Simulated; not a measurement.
# Cl6SbRb2, PBE with spin-orbit coupling: a self-consistent calculation at fixed positions

Program: an electronic-structure code (development build), plane waves with its own PAW datasets. The cell is a crystal's, with a point defect. It was generated, and needn't be a real material.

## Input

Lengths are in Å, energies in eV and positions fractional. Keys for the starting density, mixing and convergence are left out.

```yaml
crystal:
  lattice:
    - [0.012278, 5.101652, 5.076395]
    - [5.110727, 0.006593, 5.08208]
    - [5.114636, 5.111246, 0.002684]
  atoms:
    - { symbol: Cl, position: [0.026152, 0.995227, 0.96294] }
    - { symbol: Cl, position: [0.749819, 0.258128, 0.233419] }
    - { symbol: Cl, position: [0.228154, 0.761196, 0.241284] }
    - { symbol: Cl, position: [0.232968, 0.766601, 0.755319] }
    - { symbol: Cl, position: [0.755893, 0.233419, 0.751031] }
    - { symbol: Cl, position: [0.251336, 0.246234, 0.76832] }
    - { symbol: Sb, position: [0.753352, 0.78976, 0.242672] }
    - { symbol: Rb, position: [0.257249, 0.220784, 0.244928] }
    - { symbol: Rb, position: [0.741191, 0.765541, 0.75975] }
kpoints:
  mp_grid: { grid: [3, 3, 3], shift: [0.0, 0.5, 0.0] }
magnetization:
  noncollinear: true
  spin_orbit: true
scf:
  occupations: { method: fermi_dirac }
hamiltonian:
  pseudopotentials: { kind: paw_fr }
  xc: pbe
basis:
  ecutwfc: 420
```

## Result

- Free energy: -19503.1531 eV per cell, -2167.0170 eV per atom (its zero depends on the PAW datasets)
- Energy extrapolated to zero smearing: -19503.0241 eV per cell
- Valence electrons: 75
- k-points at the start of the run: 14
- Spin: spinor wavefunctions, with every site's spin moment under 0.01 μB

Electrons near each atom are the smooth valence density's integral over a sphere (radii in Å: Cl 1.28, Sb 1.40, Rb 1.40). The spheres may overlap, only waves up to 11 Å⁻¹ are summed, and the values aren't ionic charges.

| Atom | Electrons |
|---|---|
| Cl 1 | 6.20 |
| Cl 2 | 6.08 |
| Cl 3 | 6.11 |
| Cl 4 | 6.15 |
| Cl 5 | 6.11 |
| Cl 6 | 6.17 |
| Sb 7 | 12.90 |
| Rb 8 | 7.45 |
| Rb 9 | 7.45 |

Long-wave Fourier components of the smooth valence density, as its integral over the cell times exp(-iG·r), in electrons:

| h k l | d, Å | Re | Im |
|---|---|---|---|
| 1 1 1 | 5.892 | 6.77 | 6.71 |
| 0 0 1 | 5.888 | 8.58 | -5.39 |
| 0 1 0 | 5.882 | 12.2 | 6.33 |
| 1 0 0 | 5.874 | 6.69 | 5.85 |
| 0 1 1 | 5.106 | 9.68 | -1.02 |
| 1 0 1 | 5.103 | 9.79 | 0.28 |
| 1 1 0 | 5.078 | -2.69 | 2.34 |
| 1 1 2 | 3.615 | 10.8 | -2.62 |
| 1 -1 0 | 3.604 | 11.0 | -0.45 |
| 1 2 1 | 3.604 | 0.38 | 7.80 |
| 0 1 -1 | 3.601 | 0.06 | 1.22 |
| 2 1 1 | 3.598 | 0.10 | 2.44 |
| 1 0 -1 | 3.598 | -0.45 | -1.07 |
| 1 2 2 | 3.082 | 7.83 | 6.00 |

A later search on this cell and these settings reached a state 5.3 meV per atom lower, so the state above isn't the ground state.
